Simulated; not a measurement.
# Cu4Ir4Ce4, r2SCAN: a self-consistent calculation at fixed positions

Program: an electronic-structure code (development build), plane waves with its own PAW datasets. The cell is disordered. It was generated, and needn't be a real material.

## Input

Lengths are in Å, energies in eV and positions fractional. Keys for the starting density, mixing and convergence are left out.

```yaml
crystal:
  lattice:
    - [5.665681, 1.170936, 0.540067]
    - [-0.048999, 6.121205, -0.302525]
    - [-0.106838, 0.02261, 6.781661]
  atoms:
    - { symbol: Cu, position: [0.827198, 0.861727, 0.856358] }
    - { symbol: Cu, position: [0.44656, 0.910841, 0.736825] }
    - { symbol: Cu, position: [0.187159, 0.362242, 0.694693] }
    - { symbol: Cu, position: [0.963773, 0.654404, 0.529436] }
    - { symbol: Ir, position: [0.282053, 0.18944, 0.001628] }
    - { symbol: Ir, position: [0.319281, 0.172459, 0.362848] }
    - { symbol: Ir, position: [0.964782, 0.406289, 0.238216] }
    - { symbol: Ir, position: [0.064326, 0.014711, 0.606131] }
    - { symbol: Ce, position: [0.240499, 0.660161, 0.012576] }
    - { symbol: Ce, position: [0.749226, 0.335216, 0.884195] }
    - { symbol: Ce, position: [0.799933, 0.972269, 0.262951] }
    - { symbol: Ce, position: [0.531217, 0.534723, 0.4757] }
kpoints:
  mp_grid: { grid: [3, 3, 3], shift: [0.0, 0.0, 0.0] }
magnetization:
  spin_polarized: false
scf:
  occupations: { method: fermi_dirac, width: 0.0108 }
  lower_state_search: standard
hamiltonian:
  pseudopotentials: { kind: paw }
  xc: r2scan
basis:
  ecutwfc: 500
```

## Result

- Free energy: -100678.2671 eV per cell, -8389.8556 eV per atom (its zero depends on the PAW datasets)
- Energy extrapolated to zero smearing: -100678.2628 eV per cell
- Valence electrons: 192
- k-points at the start of the run: 14
- Spin: not polarised

Electrons near each atom are the smooth valence density's integral over a sphere (radii in Å: Cu 1.40, Ir 1.40, Ce 1.40). The spheres may overlap, only waves up to 11 Å⁻¹ are summed, and the values aren't ionic charges.

| Atom | Electrons |
|---|---|
| Cu 1 | 18.79 |
| Cu 2 | 18.81 |
| Cu 3 | 19.06 |
| Cu 4 | 18.92 |
| Ir 5 | 16.22 |
| Ir 6 | 16.28 |
| Ir 7 | 16.31 |
| Ir 8 | 16.21 |
| Ce 9 | 9.46 |
| Ce 10 | 9.43 |
| Ce 11 | 9.43 |
| Ce 12 | 9.44 |

Long-wave Fourier components of the smooth valence density, as its integral over the cell times exp(-iG·r), in electrons:

| h k l | d, Å | Re | Im |
|---|---|---|---|
| 0 0 1 | 6.749 | -13.1 | 29.2 |
| 0 1 0 | 6.007 | 10.3 | -9.01 |
| 1 0 0 | 5.684 | 28.5 | -22.1 |
| 0 1 -1 | 4.632 | 26.8 | -23.3 |
| 1 1 0 | 4.596 | -48.4 | 4.98 |
| 1 0 1 | 4.551 | -5.68 | 3.48 |
| 0 1 1 | 4.355 | -10.8 | 10.1 |
| 1 0 -1 | 4.169 | -18.5 | 9.29 |
| 1 1 1 | 3.842 | 1.09 | -1.83 |
| 1 -1 0 | 3.780 | 17.3 | -3.85 |
| 1 1 -1 | 3.756 | 7.32 | 8.72 |
| 1 -1 1 | 3.445 | -15.0 | 22.0 |
| 0 0 2 | 3.374 | -9.21 | 2.52 |
| 1 -1 -1 | 3.168 | 7.36 | 5.49 |

This state isn't known to be the ground state.
